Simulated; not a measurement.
# Se2O6Pb2, r2SCAN with spin-orbit coupling: a self-consistent calculation at fixed positions

Program: an electronic-structure code (development build), plane waves with its own PAW datasets. The cell matches entry 1526029 of the Crystallography Open Database, at 0.981 times its volume per atom.

## Input

Lengths are in Å, energies in eV and positions fractional. Keys for the starting density, mixing and convergence are left out.

```yaml
crystal:
  lattice:
    - [5.127349, 0.0, 4.130284]
    - [0.0, 5.445187, 0.0]
    - [-1.738754, 0.0, 4.130284]
  atoms:
    - { symbol: Se, position: [0.3381, 0.75, 0.5866] }
    - { symbol: Se, position: [0.6619, 0.25, 0.4134] }
    - { symbol: O, position: [0.8283, 0.0297, 0.3036] }
    - { symbol: O, position: [0.1717, 0.5297, 0.6964] }
    - { symbol: O, position: [0.1717, 0.9703, 0.6964] }
    - { symbol: O, position: [0.8283, 0.4703, 0.3036] }
    - { symbol: Pb, position: [0.1979, 0.25, 0.1402] }
    - { symbol: Pb, position: [0.8021, 0.75, 0.8598] }
    - { symbol: O, position: [0.6221, 0.25, 0.8169] }
    - { symbol: O, position: [0.3779, 0.75, 0.1831] }
kpoints:
  mp_grid: { grid: [3, 4, 4], shift: [0.5, 0.0, 0.0] }
magnetization:
  noncollinear: true
  spin_orbit: true
scf:
  occupations: { method: fermi_dirac }
hamiltonian:
  pseudopotentials: { kind: paw_fr }
  xc: r2scan
basis:
  ecutwfc: 500
```

## Result

- Free energy: -38129.9210 eV per cell, -3812.9921 eV per atom (its zero depends on the PAW datasets)
- Energy extrapolated to zero smearing: -38129.9210 eV per cell
- Valence electrons: 96
- k-points at the start of the run: 21
- Spin: spinor wavefunctions, with every site's spin moment under 0.01 μB

Electrons near each atom are the smooth valence density's integral over a sphere (radii in Å: Se 1.40, O 0.95, Pb 1.40). The spheres may overlap, only waves up to 11 Å⁻¹ are summed, and the values aren't ionic charges.

| Atom | Electrons |
|---|---|
| Se 1 | 17.42 |
| Se 2 | 17.42 |
| O 3 | 5.89 |
| O 4 | 5.89 |
| O 5 | 5.89 |
| O 6 | 5.89 |
| Pb 7 | 11.74 |
| Pb 8 | 11.74 |
| O 9 | 5.70 |
| O 10 | 5.70 |

Long-wave Fourier components of the smooth valence density, as its integral over the cell times exp(-iG·r), in electrons:

| h k l | d, Å | Re | Im |
|---|---|---|---|
| 1 0 0 | 6.328 | -4.98 | 0.00 |
| 0 0 1 | 4.307 | -11.8 | 0.00 |
| 1 0 1 | 4.130 | 16.4 | 0.00 |
| 1 1 0 | 4.128 | 13.6 | 0.00 |
| 1 -1 0 | 4.128 | -13.6 | 0.00 |
| 0 1 1 | 3.378 | -19.2 | 0.00 |
| 0 1 -1 | 3.378 | 19.2 | 0.00 |
| 1 1 1 | 3.291 | -29.9 | 0.00 |
| 1 -1 1 | 3.291 | 29.9 | 0.00 |
| 1 0 -1 | 3.176 | -0.30 | 0.00 |
| 2 0 0 | 3.164 | -32.0 | 0.00 |
| 2 0 1 | 2.971 | 9.36 | 0.00 |
| 1 1 -1 | 2.744 | -16.4 | 0.00 |
| 1 -1 -1 | 2.744 | 16.4 | 0.00 |

This state isn't known to be the ground state.
